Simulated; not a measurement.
# Rh3Ta, a composed functional: a self-consistent calculation at fixed positions

Program: an electronic-structure code (development build), plane waves with its own PAW datasets. The cell is strained, with displaced atoms. It was generated, and needn't be a real material.

## Input

Lengths are in Å, energies in eV and positions fractional. Keys for the starting density, mixing and convergence are left out.

```yaml
crystal:
  lattice:
    - [3.861743, -0.012564, -0.011349]
    - [-0.012564, 3.837361, 0.010822]
    - [-0.011349, 0.010822, 3.88741]
  atoms:
    - { symbol: Rh, position: [0.051249, 0.553235, 0.547613] }
    - { symbol: Rh, position: [0.490336, 0.964484, 0.563888] }
    - { symbol: Rh, position: [0.482233, 0.5268, 0.041719] }
    - { symbol: Ta, position: [0.031183, 0.000584, 0.02107] }
kpoints:
  mp_grid: { grid: [5, 5, 5], shift: [0.0, 0.5, 0.5] }
magnetization:
  spin_polarized: false
scf:
  occupations: { method: fermi_dirac, width: 0.1204 }
  lower_state_search: "off"
hamiltonian:
  pseudopotentials: { kind: paw }
  xc:
    exchange: { pbe: { weight: 1.0, kappa: 0.785, mu: 0.1409 } }
    correlation: pbesol
basis:
  ecutwfc: 420
```

## Result

- Free energy: -28889.9892 eV per cell, -7222.4973 eV per atom (its zero depends on the PAW datasets)
- Energy extrapolated to zero smearing: -28889.9222 eV per cell
- Valence electrons: 64
- k-points at the start of the run: 63
- Spin: not polarised

Electrons near each atom are the smooth valence density's integral over a sphere (radii in Å: Rh 1.40, Ta 1.40). The spheres may overlap, only waves up to 11 Å⁻¹ are summed, and the values aren't ionic charges.

| Atom | Electrons |
|---|---|
| Rh 1 | 16.76 |
| Rh 2 | 16.75 |
| Rh 3 | 16.67 |
| Ta 4 | 11.47 |

Long-wave Fourier components of the smooth valence density, as its integral over the cell times exp(-iG·r), in electrons:

| h k l | d, Å | Re | Im |
|---|---|---|---|
| 0 0 1 | 3.887 | -3.27 | 4.36 |
| 1 0 0 | 3.862 | -5.06 | -7.88 |
| 0 1 0 | 3.837 | -3.78 | 9.09 |
| 1 0 -1 | 2.748 | -4.39 | 0.60 |
| 0 1 1 | 2.739 | -4.93 | -0.71 |
| 1 0 1 | 2.732 | -2.96 | 2.01 |
| 1 -1 0 | 2.731 | -4.38 | 2.99 |
| 0 1 -1 | 2.723 | -2.18 | -6.25 |
| 1 1 0 | 2.713 | -1.72 | 1.54 |
| 1 -1 -1 | 2.243 | 25.9 | 8.02 |
| 1 -1 1 | 2.226 | 25.7 | -7.51 |
| 1 1 -1 | 2.225 | 24.9 | 3.48 |
| 1 1 1 | 2.225 | 23.4 | -11.0 |
| 0 0 2 | 1.944 | 18.2 | -12.1 |

This state isn't known to be the ground state.
